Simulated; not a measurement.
# Fe8Te4N4, r2SCAN: a self-consistent calculation at fixed positions

Program: an electronic-structure code (development build), plane waves with its own PAW datasets. The cell is a known structure type with other elements put in, at an estimated volume. It was generated, and needn't be a real material.

## Input

Lengths are in Å, energies in eV and positions fractional. Keys for the starting density, mixing and convergence are left out.

```yaml
crystal:
  lattice:
    - [5.882583, 0.0, 0.0]
    - [-2.941291, 5.094467, 0.0]
    - [0.0, 0.0, 9.960584]
  atoms:
    - { symbol: Fe, position: [0.3333, 0.6667, 0.25] }
    - { symbol: Fe, position: [0.6666, 0.3333, 0.75] }
    - { symbol: Fe, position: [0.5, 0.0, 0.0] }
    - { symbol: Fe, position: [0.5, 0.5, 0.5] }
    - { symbol: Fe, position: [0.0, 0.5, 0.0] }
    - { symbol: Fe, position: [0.5, 0.0, 0.5] }
    - { symbol: Fe, position: [0.5, 0.5, 0.0] }
    - { symbol: Fe, position: [0.0, 0.5, 0.5] }
    - { symbol: Te, position: [0.0, 0.0, 0.0] }
    - { symbol: Te, position: [0.0, 0.0, 0.5] }
    - { symbol: "N", position: [0.3333, 0.6667, 0.0625] }
    - { symbol: "N", position: [0.6666, 0.3333, 0.5625] }
    - { symbol: "N", position: [0.3333, 0.6667, 0.4375] }
    - { symbol: "N", position: [0.6667, 0.3334, 0.9375] }
    - { symbol: Te, position: [0.3333, 0.6667, 0.75] }
    - { symbol: Te, position: [0.6666, 0.3333, 0.25] }
kpoints:
  mp_grid: { grid: [4, 4, 2], shift: [0.0, 0.0, 0.0] }
magnetization:
  spin_polarized: false
scf:
  occupations: { method: cold, width: 0.174 }
  lower_state_search: "off"
hamiltonian:
  pseudopotentials: { kind: paw }
  xc: r2scan
basis:
  ecutwfc: 500
```

## Result

- Free energy: -65390.7689 eV per cell, -4086.9231 eV per atom (its zero depends on the PAW datasets)
- Energy extrapolated to zero smearing: -65390.7444 eV per cell
- Valence electrons: 212
- k-points at the start of the run: 20
- Spin: not polarised

Electrons near each atom are the smooth valence density's integral over a sphere (radii in Å: Fe 1.40, Te 1.40, N 1.02). The spheres may overlap, only waves up to 11 Å⁻¹ are summed, and the values aren't ionic charges.

| Atom | Electrons |
|---|---|
| Fe 1 | 15.79 |
| Fe 2 | 15.79 |
| Fe 3 | 16.22 |
| Fe 4 | 16.22 |
| Fe 5 | 16.22 |
| Fe 6 | 16.22 |
| Fe 7 | 16.22 |
| Fe 8 | 16.22 |
| Te 9 | 14.01 |
| Te 10 | 14.01 |
| N 11 | 5.19 |
| N 12 | 5.19 |
| N 13 | 5.19 |
| N 14 | 5.19 |
| Te 15 | 13.93 |
| Te 16 | 13.93 |

Long-wave Fourier components of the smooth valence density, as its integral over the cell times exp(-iG·r), in electrons:

| h k l | d, Å | Re | Im |
|---|---|---|---|
| 0 1 0 | 5.095 | -37.5 | 0.00 |
| 1 0 0 | 5.095 | -37.5 | -0.01 |
| 1 -1 0 | 5.095 | -37.5 | -0.01 |
| 0 0 2 | 4.980 | 67.9 | 0.00 |
| 0 1 1 | 4.536 | 7.79 | 0.00 |
| 0 1 -1 | 4.536 | -7.79 | 0.00 |
| 1 0 1 | 4.536 | -7.79 | 0.00 |
| 1 0 -1 | 4.536 | 7.79 | 0.00 |
| 1 -1 1 | 4.536 | 7.79 | 0.00 |
| 1 -1 -1 | 4.536 | -7.79 | 0.00 |
| 0 1 2 | 3.561 | 14.2 | 0.00 |
| 0 1 -2 | 3.561 | 14.2 | 0.00 |
| 1 0 2 | 3.561 | 14.2 | 0.01 |
| 1 0 -2 | 3.561 | 14.2 | 0.01 |

This state isn't known to be the ground state.
